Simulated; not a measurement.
# Li2PbSiS4, PBE with spin-orbit coupling: a self-consistent calculation at fixed positions

Program: an electronic-structure code (development build), plane waves with its own PAW datasets. The cell is strained, with displaced atoms. It was generated, and needn't be a real material.

## Input

Lengths are in Å, energies in eV and positions fractional. Keys for the starting density, mixing and convergence are left out.

```yaml
crystal:
  lattice:
    - [-3.137796, 3.405838, 3.973496]
    - [3.211982, -3.450264, 4.072606]
    - [3.059824, 3.372292, -4.010617]
  atoms:
    - { symbol: Li, position: [0.756991, 0.25695, 0.516055] }
    - { symbol: Li, position: [0.255387, 0.738947, 0.505587] }
    - { symbol: Pb, position: [0.472935, 0.514968, 0.011248] }
    - { symbol: Si, position: [0.026487, 0.023133, 0.021181] }
    - { symbol: S, position: [0.32286, 0.349539, 0.381657] }
    - { symbol: S, position: [0.687722, 0.005871, 0.043221] }
    - { symbol: S, position: [0.93666, 0.926815, 0.565058] }
    - { symbol: S, position: [0.023073, 0.651031, 0.01188] }
kpoints:
  mp_grid: { grid: [4, 4, 4], shift: [0.0, 0.5, 0.0] }
magnetization:
  noncollinear: true
  spin_orbit: true
scf:
  occupations: { method: fermi_dirac }
hamiltonian:
  pseudopotentials: { kind: paw_fr }
  xc: pbe
basis:
  ecutwfc: 420
```

## Result

- Free energy: -16604.8444 eV per cell, -2075.6055 eV per atom (its zero depends on the PAW datasets)
- Energy extrapolated to zero smearing: -16604.8443 eV per cell
- Valence electrons: 48
- k-points at the start of the run: 32
- Spin: spinor wavefunctions, with every site's spin moment under 0.01 μB

Electrons near each atom are the smooth valence density's integral over a sphere (radii in Å: Li 1.40, Pb 1.40, Si 1.40, S 1.32). The spheres may overlap, only waves up to 11 Å⁻¹ are summed, and the values aren't ionic charges.

| Atom | Electrons |
|---|---|
| Li 1 | 2.80 |
| Li 2 | 2.78 |
| Pb 3 | 11.82 |
| Si 4 | 4.01 |
| S 5 | 5.56 |
| S 6 | 5.44 |
| S 7 | 5.29 |
| S 8 | 5.33 |

Long-wave Fourier components of the smooth valence density, as its integral over the cell times exp(-iG·r), in electrons:

| h k l | d, Å | Re | Im |
|---|---|---|---|
| 0 1 -1 | 5.210 | -5.20 | 2.25 |
| 1 0 0 | 5.156 | -3.14 | -0.97 |
| 0 1 0 | 4.991 | -5.26 | 2.48 |
| 1 0 -1 | 4.901 | -5.09 | -0.99 |
| 1 -1 0 | 4.658 | 11.4 | 4.18 |
| 0 0 1 | 4.548 | 9.15 | -3.36 |
| 1 1 -1 | 4.022 | 0.43 | 0.00 |
| 1 -1 1 | 3.388 | 5.64 | 0.88 |
| 1 -1 -1 | 3.135 | 3.44 | 3.34 |
| 0 2 -1 | 3.077 | 12.6 | -8.10 |
| 1 1 0 | 3.023 | 10.4 | 9.56 |
| 2 0 -1 | 3.013 | 11.7 | -5.40 |
| 1 1 -2 | 3.003 | 10.3 | 9.96 |
| 1 -2 1 | 2.837 | -5.87 | 4.68 |

This state isn't known to be the ground state.
